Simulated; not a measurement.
# TlSc6Si2, PBE: a self-consistent calculation at fixed positions

Program: an electronic-structure code (development build), plane waves with its own PAW datasets. The cell is a crystal's, with a point defect. It was generated, and needn't be a real material.

## Input

Lengths are in Å, energies in eV and positions fractional. Keys for the starting density, mixing and convergence are left out.

```yaml
crystal:
  lattice:
    - [4.747118, -0.015423, -4.769208]
    - [-0.018767, 4.759506, -0.003344]
    - [4.739243, -0.022112, 4.761333]
  atoms:
    - { symbol: Tl, position: [0.012403, 0.998121, 0.007514] }
    - { symbol: Sc, position: [0.226435, 0.481673, 0.740732] }
    - { symbol: Sc, position: [0.725267, 0.521549, 0.234178] }
    - { symbol: Sc, position: [0.013432, 0.990615, 0.505897] }
    - { symbol: Sc, position: [0.496802, 0.005475, 0.999842] }
    - { symbol: Sc, position: [0.257269, 0.469077, 0.243347] }
    - { symbol: Sc, position: [0.759608, 0.535683, 0.777655] }
    - { symbol: Si, position: [0.009858, 0.464303, 0.499242] }
    - { symbol: Si, position: [0.478786, 0.49552, 0.014815] }
kpoints:
  mp_grid: { grid: [3, 4, 3], shift: [0.5, 0.5, 0.5] }
magnetization:
  spin_polarized: false
scf:
  occupations: { method: fermi_dirac }
  lower_state_search: "off"
hamiltonian:
  pseudopotentials: { kind: paw }
  xc: pbe
basis:
  ecutwfc: 420
```

## Result

- Free energy: -25527.2292 eV per cell, -2836.3588 eV per atom (its zero depends on the PAW datasets)
- Energy extrapolated to zero smearing: -25527.0556 eV per cell
- Valence electrons: 87
- k-points at the start of the run: 18
- Spin: not polarised

Electrons near each atom are the smooth valence density's integral over a sphere (radii in Å: Tl 1.40, Sc 1.40, Si 1.40). The spheres may overlap, only waves up to 11 Å⁻¹ are summed, and the values aren't ionic charges.

| Atom | Electrons |
|---|---|
| Tl 1 | 11.36 |
| Sc 2 | 9.83 |
| Sc 3 | 9.74 |
| Sc 4 | 9.73 |
| Sc 5 | 9.73 |
| Sc 6 | 9.90 |
| Sc 7 | 9.61 |
| Si 8 | 4.20 |
| Si 9 | 4.41 |

Long-wave Fourier components of the smooth valence density, as its integral over the cell times exp(-iG·r), in electrons:

| h k l | d, Å | Re | Im |
|---|---|---|---|
| 1 0 0 | 6.729 | 11.4 | -2.58 |
| 0 0 1 | 6.718 | 13.8 | -0.61 |
| 1 0 -1 | 4.765 | -12.3 | -1.52 |
| 0 1 0 | 4.759 | -11.8 | 0.07 |
| 1 0 1 | 4.743 | -12.5 | 5.65 |
| 0 1 -1 | 3.896 | 7.95 | 0.00 |
| 1 -1 0 | 3.894 | 13.7 | -1.24 |
| 1 1 0 | 3.877 | 3.54 | -0.68 |
| 0 1 1 | 3.872 | 5.39 | 0.39 |
| 1 -1 1 | 3.373 | -2.10 | -5.45 |
| 1 1 -1 | 3.370 | -2.73 | 1.45 |
| 1 -1 -1 | 3.365 | -2.02 | 0.65 |
| 2 0 0 | 3.365 | -2.13 | -4.64 |
| 0 0 2 | 3.359 | -2.07 | -2.08 |

This state isn't known to be the ground state.
